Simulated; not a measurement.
# Ga4Zr4, r2SCAN: a self-consistent calculation at fixed positions

Program: an electronic-structure code (development build), plane waves with its own PAW datasets. The cell is disordered. It was generated, and needn't be a real material.

## Input

Lengths are in Å, energies in eV and positions fractional. Keys for the starting density, mixing and convergence are left out.

```yaml
crystal:
  lattice:
    - [4.947379, -0.328974, 0.117239]
    - [-0.850956, 6.217039, -0.412858]
    - [0.172085, -0.018905, 5.284048]
  atoms:
    - { symbol: Ga, position: [0.997198, 0.660686, 0.528107] }
    - { symbol: Ga, position: [0.030561, 0.455143, 0.956162] }
    - { symbol: Ga, position: [0.405314, 0.715488, 0.778297] }
    - { symbol: Ga, position: [0.562978, 0.474618, 0.358962] }
    - { symbol: Zr, position: [0.987823, 0.183797, 0.511234] }
    - { symbol: Zr, position: [0.473078, 0.883432, 0.311152] }
    - { symbol: Zr, position: [0.499116, 0.30157, 0.824952] }
    - { symbol: Zr, position: [0.008659, 0.946716, 0.989495] }
kpoints:
  mp_grid: { grid: [4, 3, 4], shift: [0.0, 0.0, 0.0] }
magnetization:
  spin_polarized: false
scf:
  occupations: { method: fermi_dirac, width: 0.0252 }
  lower_state_search: "off"
hamiltonian:
  pseudopotentials: { kind: paw }
  xc: r2scan
basis:
  ecutwfc: 500
```

## Result

- Free energy: -31940.7366 eV per cell, -3992.5921 eV per atom (its zero depends on the PAW datasets)
- Energy extrapolated to zero smearing: -31940.7310 eV per cell
- Valence electrons: 100
- k-points at the start of the run: 26
- Spin: not polarised

Electrons near each atom are the smooth valence density's integral over a sphere (radii in Å: Ga 1.40, Zr 1.40). The spheres may overlap, only waves up to 11 Å⁻¹ are summed, and the values aren't ionic charges.

| Atom | Electrons |
|---|---|
| Ga 1 | 12.26 |
| Ga 2 | 12.24 |
| Ga 3 | 12.36 |
| Ga 4 | 12.18 |
| Zr 5 | 10.05 |
| Zr 6 | 10.05 |
| Zr 7 | 10.09 |
| Zr 8 | 10.05 |

Long-wave Fourier components of the smooth valence density, as its integral over the cell times exp(-iG·r), in electrons:

| h k l | d, Å | Re | Im |
|---|---|---|---|
| 0 1 0 | 6.146 | -14.0 | 7.66 |
| 0 0 1 | 5.268 | -4.68 | 8.42 |
| 1 0 0 | 4.853 | 2.62 | -5.26 |
| 1 -1 0 | 4.241 | -3.86 | 1.22 |
| 0 1 -1 | 4.132 | 2.93 | 0.73 |
| 0 1 1 | 3.880 | 2.42 | -8.97 |
| 1 0 1 | 3.647 | 11.4 | -1.42 |
| 1 0 -1 | 3.496 | -4.49 | -10.4 |
| 1 1 0 | 3.487 | 9.38 | -4.80 |
| 1 -1 1 | 3.442 | -5.90 | -1.26 |
| 1 -1 -1 | 3.180 | 1.79 | 9.96 |
| 0 2 0 | 3.073 | 0.66 | 4.62 |
| 1 1 -1 | 2.915 | 1.99 | 0.97 |
| 1 1 1 | 2.900 | -8.44 | 4.30 |

This state isn't known to be the ground state.
